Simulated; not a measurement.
# Pt3Pb, r2SCAN: a self-consistent calculation at fixed positions

Program: an electronic-structure code (development build), plane waves with its own PAW datasets. The cell matches entry 1538799 of the Crystallography Open Database, at 1.052 times its volume per atom.

## Input

Lengths are in Å, energies in eV and positions fractional. Keys for the starting density, mixing and convergence are left out.

```yaml
crystal:
  lattice:
    - [4.114418, 0.0, 0.0]
    - [0.0, 4.114418, 0.0]
    - [0.0, 0.0, 4.114418]
  atoms:
    - { symbol: Pt, position: [0.0, 0.5, 0.5] }
    - { symbol: Pt, position: [0.5, 0.0, 0.5] }
    - { symbol: Pt, position: [0.5, 0.5, 0.0] }
    - { symbol: Pb, position: [0.0, 0.0, 0.0] }
kpoints:
  mp_grid: { grid: [5, 5, 5], shift: [0.0, 0.0, 0.0] }
magnetization:
  spin_polarized: false
scf:
  occupations: { method: fermi_dirac }
  lower_state_search: "off"
hamiltonian:
  pseudopotentials: { kind: paw }
  xc: r2scan
basis:
  ecutwfc: 500
```

## Result

- Free energy: -49531.7057 eV per cell, -12382.9264 eV per atom (its zero depends on the PAW datasets)
- Energy extrapolated to zero smearing: -49531.6836 eV per cell
- Valence electrons: 68
- k-points at the start of the run: 10
- Spin: not polarised

Electrons near each atom are the smooth valence density's integral over a sphere (radii in Å: Pt 1.40, Pb 1.40). The spheres may overlap, only waves up to 11 Å⁻¹ are summed, and the values aren't ionic charges.

| Atom | Electrons |
|---|---|
| Pt 1 | 16.98 |
| Pt 2 | 16.98 |
| Pt 3 | 16.98 |
| Pb 4 | 12.13 |

Long-wave Fourier components of the smooth valence density, as its integral over the cell times exp(-iG·r), in electrons:

| h k l | d, Å | Re | Im |
|---|---|---|---|
| 0 0 1 | 4.114 | -3.96 | 0.00 |
| 0 1 0 | 4.114 | -3.96 | 0.00 |
| 1 0 0 | 4.114 | -3.96 | 0.00 |
| 0 1 1 | 2.909 | -3.35 | 0.00 |
| 0 1 -1 | 2.909 | -3.35 | 0.00 |
| 1 0 1 | 2.909 | -3.35 | 0.00 |
| 1 0 -1 | 2.909 | -3.35 | 0.00 |
| 1 1 0 | 2.909 | -3.35 | 0.00 |
| 1 -1 0 | 2.909 | -3.35 | 0.00 |
| 1 1 1 | 2.376 | 30.7 | 0.00 |
| 1 1 -1 | 2.376 | 30.7 | 0.00 |
| 1 -1 1 | 2.376 | 30.7 | 0.00 |
| 1 -1 -1 | 2.376 | 30.7 | 0.00 |
| 0 0 2 | 2.057 | 24.6 | 0.00 |

This state isn't known to be the ground state.
